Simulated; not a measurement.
# Os2LuSi2, HSE06: a self-consistent calculation at fixed positions

Program: an electronic-structure code (development build), plane waves with its own PAW datasets. The cell matches entry 1538244 of the Crystallography Open Database, at 1.011 times its volume per atom.

## Input

Lengths are in Å, energies in eV and positions fractional. Keys for the starting density, mixing and convergence are left out.

```yaml
crystal:
  lattice:
    - [0.0, 4.134445, 0.0]
    - [4.134445, 0.0, 0.0]
    - [2.067223, 2.067223, -4.803832]
  atoms:
    - { symbol: Os, position: [0.75, 0.25, 0.5] }
    - { symbol: Os, position: [0.25, 0.75, 0.5] }
    - { symbol: Lu, position: [0.0, 0.0, 0.0] }
    - { symbol: Si, position: [0.375, 0.375, 0.25] }
    - { symbol: Si, position: [0.625, 0.625, 0.75] }
kpoints:
  mp_grid: { grid: [3, 3, 3], shift: [0, 0, 0] }
magnetization:
  spin_polarized: false
scf:
  occupations: { method: fermi_dirac }
hamiltonian:
  pseudopotentials: { kind: paw }
  xc: hse06
basis:
  ecutwfc: 420
```

## Result

The hybrid ran on the mesh above. Its free energy and density were then corrected to a 5×5×4 mesh, by adding the change that a PBE run showed between the two meshes.

- Free energy: -38780.3382 eV per cell, -7756.0676 eV per atom (its zero depends on the PAW datasets)
- Valence electrons: 65
- k-points at the start of the run: 6
- Spin: not polarised

Electrons near each atom are the smooth valence density's integral over a sphere (radii in Å: Os 1.40, Lu 1.40, Si 1.40). The spheres may overlap, only waves up to 11 Å⁻¹ are summed, and the values aren't ionic charges.

| Atom | Electrons |
|---|---|
| Os 1 | 15.21 |
| Os 2 | 15.21 |
| Lu 3 | 22.78 |
| Si 4 | 4.18 |
| Si 5 | 4.18 |

Long-wave Fourier components of the smooth valence density, as its integral over the cell times exp(-iG·r), in electrons:

| h k l | d, Å | Re | Im |
|---|---|---|---|
| 0 0 1 | 4.804 | -4.49 | 0.00 |
| 0 1 0 | 3.798 | 16.7 | 0.00 |
| 0 1 1 | 3.798 | 16.7 | 0.00 |
| 1 0 0 | 3.798 | 16.7 | 0.00 |
| 1 0 1 | 3.798 | 16.7 | 0.00 |
| 1 1 1 | 2.924 | 1.15 | 0.00 |
| 1 -1 0 | 2.924 | 1.15 | 0.00 |
| 0 1 -1 | 2.532 | 16.2 | 0.00 |
| 1 0 -1 | 2.532 | 16.2 | 0.00 |
| 0 1 2 | 2.532 | 16.2 | 0.00 |
| 1 0 2 | 2.532 | 16.2 | 0.00 |
| 1 1 0 | 2.497 | 29.7 | 0.00 |
| 1 1 2 | 2.497 | 29.7 | 0.00 |
| 1 -1 1 | 2.497 | 29.7 | 0.00 |

This state isn't known to be the ground state.
